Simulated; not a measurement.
# Br8Pa2, a composed functional: a self-consistent calculation at fixed positions

Program: an electronic-structure code (development build), plane waves with its own PAW datasets. The cell is a known structure type with other elements put in, then strained and with its atoms displaced. It was generated, and needn't be a real material.

## Input

Lengths are in Å, energies in eV and positions fractional. Keys for the starting density, mixing and convergence are left out.

```yaml
crystal:
  lattice:
    - [-4.3973, 4.316052, 3.812218]
    - [4.382509, -4.380276, 3.867571]
    - [4.488463, 4.471439, -3.884134]
  atoms:
    - { symbol: Br, position: [0.335137, 0.774434, 0.544015] }
    - { symbol: Br, position: [0.79675, 0.74222, 0.430109] }
    - { symbol: Br, position: [0.722296, 0.797056, 0.920608] }
    - { symbol: Br, position: [0.794766, 0.362777, 0.052972] }
    - { symbol: Br, position: [0.63259, 0.205499, 0.426055] }
    - { symbol: Br, position: [0.178435, 0.61181, 0.940734] }
    - { symbol: Br, position: [0.250448, 0.187181, 0.047619] }
    - { symbol: Br, position: [0.21796, 0.291627, 0.574092] }
    - { symbol: Pa, position: [0.105178, 0.871323, 0.245376] }
    - { symbol: Pa, position: [0.888886, 0.130791, 0.756354] }
kpoints:
  mp_grid: { grid: [3, 3, 3], shift: [0.5, 0.0, 0.0] }
magnetization:
  spin_polarized: false
scf:
  occupations: { method: fermi_dirac }
  lower_state_search: "off"
hamiltonian:
  pseudopotentials: { kind: paw }
  xc:
    exchange: { pbe: { weight: 1.0, kappa: 0.779, mu: 0.1139 } }
    correlation: { pbe: { weight: 1.0, beta: 0.0357 } }
basis:
  ecutwfc: 420
```

## Result

- Free energy: -48808.3627 eV per cell, -4880.8363 eV per atom (its zero depends on the PAW datasets)
- Energy extrapolated to zero smearing: -48808.0661 eV per cell
- Valence electrons: 82
- k-points at the start of the run: 14
- Spin: not polarised

Electrons near each atom are the smooth valence density's integral over a sphere (radii in Å: Br 1.40, Pa 1.40). The spheres may overlap, only waves up to 11 Å⁻¹ are summed, and the values aren't ionic charges.

| Atom | Electrons |
|---|---|
| Br 1 | 6.09 |
| Br 2 | 6.13 |
| Br 3 | 6.13 |
| Br 4 | 6.13 |
| Br 5 | 6.08 |
| Br 6 | 6.17 |
| Br 7 | 6.17 |
| Br 8 | 6.09 |
| Pa 9 | 9.64 |
| Pa 10 | 9.69 |

Long-wave Fourier components of the smooth valence density, as its integral over the cell times exp(-iG·r), in electrons:

| h k l | d, Å | Re | Im |
|---|---|---|---|
| 0 0 1 | 6.307 | 0.94 | 0.40 |
| 1 -1 0 | 6.178 | 1.41 | 0.60 |
| 0 1 -1 | 5.830 | -12.0 | -0.38 |
| 1 0 -1 | 5.816 | 11.7 | 0.54 |
| 0 1 0 | 5.795 | 9.50 | -0.23 |
| 1 0 0 | 5.735 | 13.7 | -0.26 |
| 1 -1 -1 | 4.435 | 21.1 | -0.99 |
| 1 -1 1 | 4.393 | -20.8 | 0.84 |
| 1 1 -1 | 3.840 | -2.56 | -0.91 |
| 1 0 -2 | 3.558 | 1.04 | -1.13 |
| 0 1 -2 | 3.550 | -1.48 | -1.05 |
| 0 1 1 | 3.527 | 2.14 | -1.97 |
| 1 0 1 | 3.502 | 1.88 | 0.97 |
| 1 -2 0 | 3.502 | 1.59 | -1.48 |

This state isn't known to be the ground state.
